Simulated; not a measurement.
# Ti2O4, PBE: a self-consistent calculation at fixed positions

Program: an electronic-structure code (development build), plane waves with its own PAW datasets. The cell is strained, with displaced atoms. It was generated, and needn't be a real material.

## Input

Lengths are in Å, energies in eV and positions fractional. Keys for the starting density, mixing and convergence are left out.

```yaml
crystal:
  lattice:
    - [-1.86861246, 1.90608427, 4.67672092]
    - [1.95768574, -1.89231879, 4.70665399]
    - [1.85883859, 1.88254493, -4.67124947]
  atoms:
    - { symbol: Ti, position: [0.0066063, 0.98071917, 0.99533983] }
    - { symbol: Ti, position: [0.74701956, 0.24606361, 0.49603482] }
    - { symbol: O, position: [0.17686271, 0.17819194, 0.00850857] }
    - { symbol: O, position: [0.91102381, 0.44248842, 0.49438821] }
    - { symbol: O, position: [0.58558053, 0.08263266, 0.51716098] }
    - { symbol: O, position: [0.82217541, 0.81937506, 0.99707739] }
kpoints:
  mp_grid: { grid: [5, 5, 7], shift: [0.5, 0.0, 0.0] }
magnetization:
  spin_polarized: false
scf:
  occupations: { method: fermi_dirac }
  lower_state_search: "off"
hamiltonian:
  pseudopotentials: { kind: paw }
  xc: pbe
basis:
  ecutwfc: 420
```

## Result

- Free energy: -7271.5801 eV per cell, -1211.9300 eV per atom (its zero depends on the PAW datasets)
- Energy extrapolated to zero smearing: -7271.5801 eV per cell
- Valence electrons: 48
- k-points at the start of the run: 88
- Spin: not polarised

Electrons near each atom are the smooth valence density's integral over a sphere (radii in Å: Ti 1.40, O 0.95). The spheres may overlap, only waves up to 11 Å⁻¹ are summed, and the values aren't ionic charges.

| Atom | Electrons |
|---|---|
| Ti 1 | 13.37 |
| Ti 2 | 13.22 |
| O 3 | 5.93 |
| O 4 | 5.91 |
| O 5 | 5.96 |
| O 6 | 5.96 |

Long-wave Fourier components of the smooth valence density, as its integral over the cell times exp(-iG·r), in electrons:

| h k l | d, Å | Re | Im |
|---|---|---|---|
| 1 1 -1 | 4.691 | 0.16 | -0.11 |
| 0 1 0 | 3.558 | 12.1 | -11.3 |
| 1 0 0 | 3.517 | 12.2 | 12.8 |
| 1 0 -1 | 3.512 | 12.8 | -13.0 |
| 0 1 -1 | 3.509 | 12.7 | 12.4 |
| 1 -1 0 | 2.696 | 0.00 | -1.83 |
| 0 0 1 | 2.682 | 0.02 | 0.17 |
| 1 2 -1 | 2.441 | -2.80 | -0.79 |
| 2 1 -1 | 2.415 | -1.24 | 1.54 |
| 1 2 -2 | 2.408 | -1.04 | 1.85 |
| 2 1 -2 | 2.397 | -1.60 | -2.09 |
| 0 2 -1 | 2.349 | 1.93 | 1.87 |
| 2 2 -2 | 2.345 | 7.22 | 0.78 |
| 1 1 0 | 2.344 | 2.90 | 0.96 |

This state isn't known to be the ground state.
